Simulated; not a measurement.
# Te4Ir4I4, PBE: a self-consistent calculation at fixed positions

Program: an electronic-structure code (development build), plane waves with its own PAW datasets. The cell is a known structure type with other elements put in, then strained and with its atoms displaced. It was generated, and needn't be a real material.

## Input

Lengths are in Å, energies in eV and positions fractional. Keys for the starting density, mixing and convergence are left out.

```yaml
crystal:
  lattice:
    - [7.551244, 0.148278, -0.045392]
    - [0.154588, 7.188099, 0.298351]
    - [-2.141161, 0.231348, 6.875585]
  atoms:
    - { symbol: Te, position: [0.677801, 0.132201, 0.004693] }
    - { symbol: Te, position: [0.337667, 0.623691, 0.505455] }
    - { symbol: Te, position: [0.330311, 0.873333, 0.007602] }
    - { symbol: Te, position: [0.681364, 0.363358, 0.475339] }
    - { symbol: Ir, position: [0.470387, 0.141441, 0.238915] }
    - { symbol: Ir, position: [0.543808, 0.65241, 0.266011] }
    - { symbol: Ir, position: [0.544546, 0.845501, 0.759429] }
    - { symbol: Ir, position: [0.453538, 0.370499, 0.728926] }
    - { symbol: I, position: [0.162287, 0.074259, 0.385216] }
    - { symbol: I, position: [0.827992, 0.578093, 0.109464] }
    - { symbol: I, position: [0.825227, 0.916709, 0.60323] }
    - { symbol: I, position: [0.166901, 0.438424, 0.883627] }
kpoints:
  mp_grid: { grid: [3, 3, 3], shift: [0.0, 0.5, 0.0] }
magnetization:
  spin_polarized: false
scf:
  occupations: { method: fermi_dirac }
  lower_state_search: "off"
hamiltonian:
  pseudopotentials: { kind: paw }
  xc: pbe
basis:
  ecutwfc: 420
```

## Result

- Free energy: -105707.2024 eV per cell, -8808.9335 eV per atom (its zero depends on the PAW datasets)
- Energy extrapolated to zero smearing: -105706.9543 eV per cell
- Valence electrons: 200
- k-points at the start of the run: 14
- Spin: not polarised

Electrons near each atom are the smooth valence density's integral over a sphere (radii in Å: Te 1.40, Ir 1.40, I 1.40). The spheres may overlap, only waves up to 11 Å⁻¹ are summed, and the values aren't ionic charges.

| Atom | Electrons |
|---|---|
| Te 1 | 14.07 |
| Te 2 | 14.32 |
| Te 3 | 14.15 |
| Te 4 | 14.17 |
| Ir 5 | 15.77 |
| Ir 6 | 16.00 |
| Ir 7 | 15.69 |
| Ir 8 | 15.99 |
| I 9 | 15.00 |
| I 10 | 15.01 |
| I 11 | 15.01 |
| I 12 | 15.02 |

Long-wave Fourier components of the smooth valence density, as its integral over the cell times exp(-iG·r), in electrons:

| h k l | d, Å | Re | Im |
|---|---|---|---|
| 1 0 0 | 7.185 | -56.2 | 3.09 |
| 0 1 0 | 7.166 | -1.69 | 3.18 |
| 0 0 1 | 6.845 | -1.88 | -3.17 |
| 1 0 -1 | 5.947 | -2.72 | -1.61 |
| 1 1 0 | 5.244 | 0.90 | -0.60 |
| 0 1 1 | 5.165 | -2.73 | -3.16 |
| 1 -1 0 | 4.920 | 0.56 | 3.92 |
| 0 1 -1 | 4.760 | 3.49 | 4.52 |
| 1 -1 -1 | 4.617 | -0.08 | -4.69 |
| 1 1 -1 | 4.536 | 0.25 | 1.06 |
| 1 0 1 | 4.338 | 4.77 | 0.38 |
| 1 1 1 | 3.868 | -63.4 | -1.66 |
| 2 0 -1 | 3.677 | 1.67 | -0.64 |
| 2 0 0 | 3.592 | -8.11 | -0.95 |

This state isn't known to be the ground state.
